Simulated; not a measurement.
# HoRbI2, r2SCAN: a self-consistent calculation at fixed positions

Program: an electronic-structure code (development build), plane waves with its own PAW datasets. The cell is a known structure type with other elements put in, at an estimated volume. It was generated, and needn't be a real material.

## Input

Lengths are in Å, energies in eV and positions fractional. Keys for the starting density, mixing and convergence are left out.

```yaml
crystal:
  lattice:
    - [2.199932, 3.810394, 0.0]
    - [-2.199932, 3.810394, 0.0]
    - [0.0, -2.540263, 7.893476]
  atoms:
    - { symbol: Ho, position: [0.5, 0.5, 0.5] }
    - { symbol: Rb, position: [0.0, 0.0, 0.0] }
    - { symbol: I, position: [0.22, 0.22, 0.66] }
    - { symbol: I, position: [0.78, 0.78, 0.34] }
kpoints:
  mp_grid: { grid: [5, 5, 3], shift: [0.5, 0.5, 0.5] }
magnetization:
  spin_polarized: false
scf:
  occupations: { method: fermi_dirac }
  lower_state_search: standard
hamiltonian:
  pseudopotentials: { kind: paw }
  xc: r2scan
basis:
  ecutwfc: 500
```

## Result

- Free energy: -29665.3801 eV per cell, -7416.3450 eV per atom (its zero depends on the PAW datasets)
- Energy extrapolated to zero smearing: -29665.1795 eV per cell
- Valence electrons: 64
- k-points at the start of the run: 24
- Spin: not polarised

Electrons near each atom are the smooth valence density's integral over a sphere (radii in Å: Ho 1.40, Rb 1.40, I 1.40). The spheres may overlap, only waves up to 11 Å⁻¹ are summed, and the values aren't ionic charges.

| Atom | Electrons |
|---|---|
| Ho 1 | 19.33 |
| Rb 2 | 7.48 |
| I 3 | 15.31 |
| I 4 | 15.31 |

Long-wave Fourier components of the smooth valence density, as its integral over the cell times exp(-iG·r), in electrons:

| h k l | d, Å | Re | Im |
|---|---|---|---|
| 0 0 1 | 7.894 | -28.3 | 0.00 |
| 0 0 2 | 3.947 | 10.9 | 0.00 |
| 1 1 -1 | 3.762 | -5.85 | 0.00 |
| 0 1 0 | 3.762 | -5.84 | 0.00 |
| 1 0 0 | 3.762 | -5.84 | 0.00 |
| 0 1 -1 | 3.627 | -1.38 | 0.00 |
| 1 1 0 | 3.627 | -1.38 | 0.00 |
| 1 0 -1 | 3.627 | -1.38 | 0.00 |
| 0 1 1 | 3.204 | 34.4 | 0.00 |
| 1 1 -2 | 3.204 | 34.4 | 0.00 |
| 1 0 1 | 3.204 | 34.4 | 0.00 |
| 0 1 -2 | 2.969 | 6.76 | 0.00 |
| 1 1 1 | 2.969 | 6.76 | 0.00 |
| 1 0 -2 | 2.969 | 6.76 | 0.00 |

This state isn't known to be the ground state.
